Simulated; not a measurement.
# MnS, r2SCAN: a self-consistent calculation at fixed positions

Program: an electronic-structure code (development build), plane waves with its own PAW datasets. The cell is a known structure type with other elements put in, then strained and with its atoms displaced. It was generated, and needn't be a real material.

## Input

Lengths are in Å, energies in eV and positions fractional. Keys for the starting density, mixing and convergence are left out.

```yaml
crystal:
  lattice:
    - [0.04247, 2.643092, 2.561763]
    - [2.612705, -0.03372, 2.637953]
    - [2.528951, 2.635528, 0.050033]
  atoms:
    - { symbol: Mn, position: [0.990478, 0.010165, 0.008865] }
    - { symbol: S, position: [0.22207, 0.264688, 0.281759] }
kpoints:
  mp_grid: { grid: [6, 6, 6], shift: [0.0, 0.0, 0.0] }
magnetization:
  spin_polarized: false
scf:
  occupations: { method: fermi_dirac, width: 0.099 }
  lower_state_search: "off"
hamiltonian:
  pseudopotentials: { kind: paw }
  xc: r2scan
basis:
  ecutwfc: 500
```

## Result

- Free energy: -4809.9510 eV per cell, -2404.9755 eV per atom (its zero depends on the PAW datasets)
- Energy extrapolated to zero smearing: -4809.9187 eV per cell
- Valence electrons: 21
- k-points at the start of the run: 112
- Spin: not polarised

Electrons near each atom are the smooth valence density's integral over a sphere (radii in Å: Mn 1.40, S 1.32). The spheres may overlap, only waves up to 11 Å⁻¹ are summed, and the values aren't ionic charges.

| Atom | Electrons |
|---|---|
| Mn 1 | 14.82 |
| S 2 | 5.67 |

Long-wave Fourier components of the smooth valence density, as its integral over the cell times exp(-iG·r), in electrons:

| h k l | d, Å | Re | Im |
|---|---|---|---|
| 0 1 0 | 3.069 | 10.3 | -3.40 |
| 1 1 1 | 3.017 | 10.7 | 2.01 |
| 1 0 0 | 2.948 | 10.7 | -1.89 |
| 0 0 1 | 2.937 | 9.73 | -3.03 |
| 1 0 1 | 2.656 | 7.57 | 0.12 |
| 1 1 0 | 2.572 | 7.51 | -0.21 |
| 0 1 1 | 2.547 | 7.50 | -0.58 |
| 0 1 -1 | 1.857 | 7.41 | 0.01 |
| 1 2 1 | 1.856 | 7.39 | -0.96 |
| 1 -1 0 | 1.853 | 7.36 | 0.98 |
| 2 1 1 | 1.839 | 7.36 | 0.03 |
| 1 1 2 | 1.824 | 7.16 | -0.93 |
| 1 0 -1 | 1.767 | 6.81 | 0.89 |
| 1 -1 1 | 1.609 | 5.76 | 0.35 |

This state isn't known to be the ground state.
